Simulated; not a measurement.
# Nd2Ta2O8, r2SCAN +U: a self-consistent calculation at fixed positions

Program: an electronic-structure code (development build), plane waves with its own PAW datasets. The cell is disordered. It was generated, and needn't be a real material.

## Input

Lengths are in Å, energies in eV and positions fractional. Keys for the starting density, mixing and convergence are left out.

```yaml
crystal:
  lattice:
    - [5.030975, -0.370638, 1.242409]
    - [-0.45009, 5.456208, 0.688568]
    - [-0.624831, -1.248086, 5.721181]
  atoms:
    - { symbol: Nd, position: [0.227324, 0.934498, 0.364784] }
    - { symbol: Nd, position: [0.066191, 0.505548, 0.955637] }
    - { symbol: Ta, position: [0.599699, 0.692781, 0.649931] }
    - { symbol: Ta, position: [0.779044, 0.983254, 0.059667] }
    - { symbol: O, position: [0.535867, 0.318394, 0.436715] }
    - { symbol: O, position: [0.37284, 0.12905, 0.971532] }
    - { symbol: O, position: [0.076308, 0.517854, 0.523957] }
    - { symbol: O, position: [0.355817, 0.365129, 0.224987] }
    - { symbol: O, position: [0.153923, 0.08539, 0.779962] }
    - { symbol: O, position: [0.777664, 0.070254, 0.502412] }
    - { symbol: O, position: [0.612467, 0.590539, 0.190151] }
    - { symbol: O, position: [0.537277, 0.415874, 0.950244] }
kpoints:
  mp_grid: { grid: [4, 4, 3], shift: [0.5, 0.0, 0.0] }
magnetization:
  spin_polarized: false
scf:
  occupations: { method: fermi_dirac }
hamiltonian:
  pseudopotentials: { kind: paw }
  xc: r2scan
  hubbard:
    projectors: all-electron-ortho-atomic
    sites: [{ species: Nd, l: f, u: 8.15, j: 0.66 }]
basis:
  ecutwfc: 500
```

## Result

- Free energy: -39096.5989 eV per cell, -3258.0499 eV per atom (its zero depends on the PAW datasets)
- Energy extrapolated to zero smearing: -39096.4395 eV per cell
- Valence electrons: 102
- k-points at the start of the run: 24
- Spin: not polarised

Electrons near each atom are the smooth valence density's integral over a sphere (radii in Å: Nd 1.40, Ta 1.40, O 0.95). The spheres may overlap, only waves up to 11 Å⁻¹ are summed, and the values aren't ionic charges.

| Atom | Electrons |
|---|---|
| Nd 1 | 11.59 |
| Nd 2 | 11.61 |
| Ta 3 | 10.73 |
| Ta 4 | 10.88 |
| O 5 | 5.46 |
| O 6 | 5.50 |
| O 7 | 5.46 |
| O 8 | 5.53 |
| O 9 | 5.52 |
| O 10 | 5.47 |
| O 11 | 5.54 |
| O 12 | 5.56 |

Eigenvalues of the Hubbard occupation matrices (for one spin):

- Nd 1 4f: 0.00 0.00 0.00 0.01 0.01 0.74 0.97
- Nd 2 4f: 0.00 0.00 0.01 0.01 0.01 0.75 0.98

Long-wave Fourier components of the smooth valence density, as its integral over the cell times exp(-iG·r), in electrons:

| h k l | d, Å | Re | Im |
|---|---|---|---|
| 0 0 1 | 5.815 | 5.14 | -4.20 |
| 0 1 0 | 5.467 | -1.60 | -2.06 |
| 1 0 0 | 5.110 | -7.83 | -2.58 |
| 1 0 1 | 4.128 | -0.20 | 6.10 |
| 0 1 -1 | 4.116 | -1.21 | -2.60 |
| 1 -1 0 | 3.956 | 12.2 | -1.60 |
| 0 1 1 | 3.863 | -6.13 | -8.39 |
| 1 0 -1 | 3.602 | 3.39 | -4.36 |
| 1 1 0 | 3.544 | -2.35 | 4.21 |
| 1 -1 1 | 3.529 | -1.48 | 0.89 |
| 1 1 1 | 3.101 | -0.68 | -0.43 |
| 1 -1 -1 | 3.062 | 9.67 | 1.79 |
| 1 1 -1 | 2.957 | -15.1 | 13.1 |
| 0 0 2 | 2.908 | 15.1 | 2.55 |

This state isn't known to be the ground state.
